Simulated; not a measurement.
# Cs2O4H6, revPBE: a self-consistent calculation at fixed positions

Program: an electronic-structure code (development build), plane waves with its own PAW datasets. The cell is strained, with displaced atoms. It was generated, and needn't be a real material.

## Input

Lengths are in Å, energies in eV and positions fractional. Keys for the starting density, mixing and convergence are left out.

```yaml
crystal:
  lattice:
    - [-3.9e-05, 4.398348, -0.000587]
    - [4.398676, -3.9e-05, 0.000644]
    - [2.198182, 2.200191, -7.763468]
  atoms:
    - { symbol: Cs, position: [0.866153, 0.126065, 0.753749] }
    - { symbol: Cs, position: [0.124868, 0.874871, 0.252255] }
    - { symbol: O, position: [0.705172, 0.459212, 0.090428] }
    - { symbol: O, position: [0.457683, 0.708949, 0.59027] }
    - { symbol: O, position: [0.294723, 0.537791, 0.912066] }
    - { symbol: O, position: [0.542379, 0.303981, 0.411834] }
    - { symbol: H, position: [0.626717, 0.368564, 0.250192] }
    - { symbol: H, position: [0.379705, 0.634479, 0.744283] }
    - { symbol: H, position: [0.498435, 0.502271, 0.001588] }
    - { symbol: H, position: [0.501007, 0.993196, 0.500442] }
    - { symbol: H, position: [0.997793, 0.502869, 0.997528] }
    - { symbol: H, position: [0.491808, 0.496779, 0.500716] }
kpoints:
  mp_grid: { grid: [4, 4, 3], shift: [0.5, 0.5, 0.0] }
magnetization:
  spin_polarized: false
scf:
  occupations: { method: fermi_dirac, width: 0.0829 }
  lower_state_search: "off"
hamiltonian:
  pseudopotentials: { kind: paw }
  xc: revpbe
basis:
  ecutwfc: 420
```

## Result

- Free energy: -13728.5071 eV per cell, -1144.0423 eV per atom (its zero depends on the PAW datasets)
- Energy extrapolated to zero smearing: -13728.5071 eV per cell
- Valence electrons: 48
- k-points at the start of the run: 24
- Spin: not polarised

Electrons near each atom are the smooth valence density's integral over a sphere (radii in Å: Cs 1.40, O 0.95, H 0.66). The spheres may overlap, only waves up to 11 Å⁻¹ are summed, and the values aren't ionic charges.

| Atom | Electrons |
|---|---|
| Cs 1 | 6.71 |
| Cs 2 | 6.71 |
| O 3 | 5.76 |
| O 4 | 5.78 |
| O 5 | 5.74 |
| O 6 | 5.76 |
| H 7 | 0.76 |
| H 8 | 0.77 |
| H 9 | 0.68 |
| H 10 | 0.67 |
| H 11 | 0.68 |
| H 12 | 0.70 |

Long-wave Fourier components of the smooth valence density, as its integral over the cell times exp(-iG·r), in electrons:

| h k l | d, Å | Re | Im |
|---|---|---|---|
| 0 0 1 | 7.763 | 0.06 | -0.01 |
| 0 1 0 | 4.232 | -8.74 | 0.04 |
| 1 0 1 | 4.232 | 8.26 | -0.13 |
| 0 1 1 | 4.232 | -8.16 | -0.03 |
| 1 0 0 | 4.231 | -8.72 | 0.18 |
| 0 0 2 | 3.882 | 1.36 | 0.18 |
| 0 1 -1 | 3.352 | -4.79 | -0.47 |
| 1 0 2 | 3.352 | -4.52 | 0.04 |
| 0 1 2 | 3.351 | -4.53 | -0.12 |
| 1 0 -1 | 3.351 | 4.96 | 0.27 |
| 1 -1 0 | 3.110 | 0.39 | 0.03 |
| 1 1 1 | 3.110 | -0.42 | -0.03 |
| 1 -1 1 | 2.888 | -15.9 | -0.22 |
| 1 1 0 | 2.887 | 15.7 | -0.03 |

This state isn't known to be the ground state.
